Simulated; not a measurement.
# TeP2Tb2, a composed functional: a self-consistent calculation at fixed positions

Program: an electronic-structure code (development build), plane waves with its own PAW datasets. The cell is a known structure type with other elements put in, at an estimated volume. It was generated, and needn't be a real material.

## Input

Lengths are in Å, energies in eV and positions fractional. Keys for the starting density, mixing and convergence are left out.

```yaml
crystal:
  lattice:
    - [0.0, 4.16379854, 0.0]
    - [4.16379854, 0.0, 0.0]
    - [2.08189977, 2.08189977, -6.58254235]
  atoms:
    - { symbol: Te, position: [0.0, 0.0, 0.0] }
    - { symbol: P, position: [0.25, 0.75, 0.5] }
    - { symbol: P, position: [0.75, 0.25, 0.5] }
    - { symbol: Tb, position: [0.33894, 0.33894, 0.32212] }
    - { symbol: Tb, position: [0.66106, 0.66106, 0.67788] }
kpoints:
  mp_grid: { grid: [5, 5, 3], shift: [0.0, 0.0, 0.5] }
magnetization:
  spin_polarized: false
scf:
  occupations: { method: fermi_dirac, width: 0.1388 }
  lower_state_search: standard
hamiltonian:
  pseudopotentials: { kind: paw }
  xc: { exchange: r2scan, correlation: pbesol }
basis:
  ecutwfc: 500
```

## Result

- Free energy: -28454.9146 eV per cell, -5690.9829 eV per atom (its zero depends on the PAW datasets)
- Energy extrapolated to zero smearing: -28454.8124 eV per cell
- Valence electrons: 64
- k-points at the start of the run: 24
- Spin: not polarised

Electrons near each atom are the smooth valence density's integral over a sphere (radii in Å: Te 1.40, P 1.39, Tb 1.40). The spheres may overlap, only waves up to 11 Å⁻¹ are summed, and the values aren't ionic charges.

| Atom | Electrons |
|---|---|
| Te 1 | 14.07 |
| P 2 | 5.24 |
| P 3 | 5.24 |
| Tb 4 | 17.36 |
| Tb 5 | 17.36 |

Long-wave Fourier components of the smooth valence density, as its integral over the cell times exp(-iG·r), in electrons:

| h k l | d, Å | Re | Im |
|---|---|---|---|
| 0 0 1 | 6.582 | -8.79 | 0.00 |
| 0 1 0 | 3.970 | -3.04 | 0.00 |
| 0 1 1 | 3.970 | -2.98 | 0.00 |
| 1 0 0 | 3.970 | -3.04 | 0.00 |
| 1 0 1 | 3.970 | -2.98 | 0.00 |
| 0 0 2 | 3.291 | -0.66 | 0.00 |
| 0 1 2 | 3.021 | 32.7 | 0.00 |
| 0 1 -1 | 3.021 | 32.7 | 0.00 |
| 1 0 2 | 3.021 | 32.7 | 0.00 |
| 1 0 -1 | 3.021 | 32.7 | 0.00 |
| 1 1 1 | 2.944 | 28.3 | 0.00 |
| 1 -1 0 | 2.944 | 28.3 | 0.00 |
| 1 1 0 | 2.688 | 2.02 | 0.00 |
| 1 1 2 | 2.688 | 1.90 | 0.00 |

This state isn't known to be the ground state.
